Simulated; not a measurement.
# Ni2Pt4Ag2, PBEsol: a self-consistent calculation at fixed positions

Program: an electronic-structure code (development build), plane waves with its own PAW datasets. The cell is a known structure type with other elements put in, at an estimated volume. It was generated, and needn't be a real material.

## Input

Lengths are in Å, energies in eV and positions fractional. Keys for the starting density, mixing and convergence are left out.

```yaml
crystal:
  lattice:
    - [1.65370813, 2.86430541, 0.0]
    - [-1.65370813, 2.86430541, 0.0]
    - [0.0, 0.0, 13.48977742]
  atoms:
    - { symbol: Ni, position: [0.0, 0.0, 0.0], spin: 2, spin_axis: [-0.102, 0.37386, 0.92186] }
    - { symbol: Ni, position: [0.0, 0.0, 0.5], spin: 2, spin_axis: [-0.80615, 0.1761, 0.56489] }
    - { symbol: Pt, position: [0.33333, 0.33334, 0.08333] }
    - { symbol: Pt, position: [0.66667, 0.66666, 0.58333] }
    - { symbol: Pt, position: [0.33333, 0.33334, 0.41667] }
    - { symbol: Pt, position: [0.66667, 0.66666, 0.91667] }
    - { symbol: Ag, position: [0.33333, 0.33334, 0.25] }
    - { symbol: Ag, position: [0.66667, 0.66666, 0.75] }
kpoints:
  mp_grid: { grid: [6, 6, 2], shift: [0.0, 0.0, 0.0] }
magnetization:
  noncollinear: true
  spin_orbit: false
scf:
  occupations: { method: fermi_dirac }
hamiltonian:
  pseudopotentials: { kind: paw }
  xc: pbesol
basis:
  ecutwfc: 420
```

## Result

- Free energy: -76177.6812 eV per cell, -9522.2102 eV per atom (its zero depends on the PAW datasets)
- Energy extrapolated to zero smearing: -76177.5615 eV per cell
- Valence electrons: 146
- k-points at the start of the run: 14
- Spin: spinor wavefunctions, with every site's spin moment under 0.01 μB

Electrons near each atom are the smooth valence density's integral over a sphere (radii in Å: Ni 1.38, Pt 1.40, Ag 1.40). The spheres may overlap, only waves up to 11 Å⁻¹ are summed, and the values aren't ionic charges.

| Atom | Electrons |
|---|---|
| Ni 1 | 19.47 |
| Ni 2 | 19.47 |
| Pt 3 | 17.51 |
| Pt 4 | 17.51 |
| Pt 5 | 17.51 |
| Pt 6 | 17.51 |
| Ag 7 | 18.55 |
| Ag 8 | 18.55 |

Long-wave Fourier components of the smooth valence density, as its integral over the cell times exp(-iG·r), in electrons:

| h k l | d, Å | Re | Im |
|---|---|---|---|
| 0 0 2 | 6.745 | 31.3 | 0.00 |
| 0 0 4 | 3.372 | 32.0 | 0.00 |
| 0 1 0 | 2.864 | -6.28 | 0.00 |
| 1 0 0 | 2.864 | -6.28 | 0.00 |
| 1 1 0 | 2.864 | -6.28 | 0.00 |
| 0 1 1 | 2.802 | -38.2 | 0.00 |
| 0 1 -1 | 2.802 | 38.2 | 0.00 |
| 1 0 1 | 2.802 | -38.2 | 0.00 |
| 1 0 -1 | 2.802 | 38.2 | 0.00 |
| 1 1 1 | 2.802 | 38.2 | 0.00 |
| 1 1 -1 | 2.802 | -38.2 | 0.00 |
| 0 1 2 | 2.636 | 27.2 | 0.00 |
| 0 1 -2 | 2.636 | 27.2 | 0.00 |
| 1 0 2 | 2.636 | 27.2 | 0.00 |

This state isn't known to be the ground state.
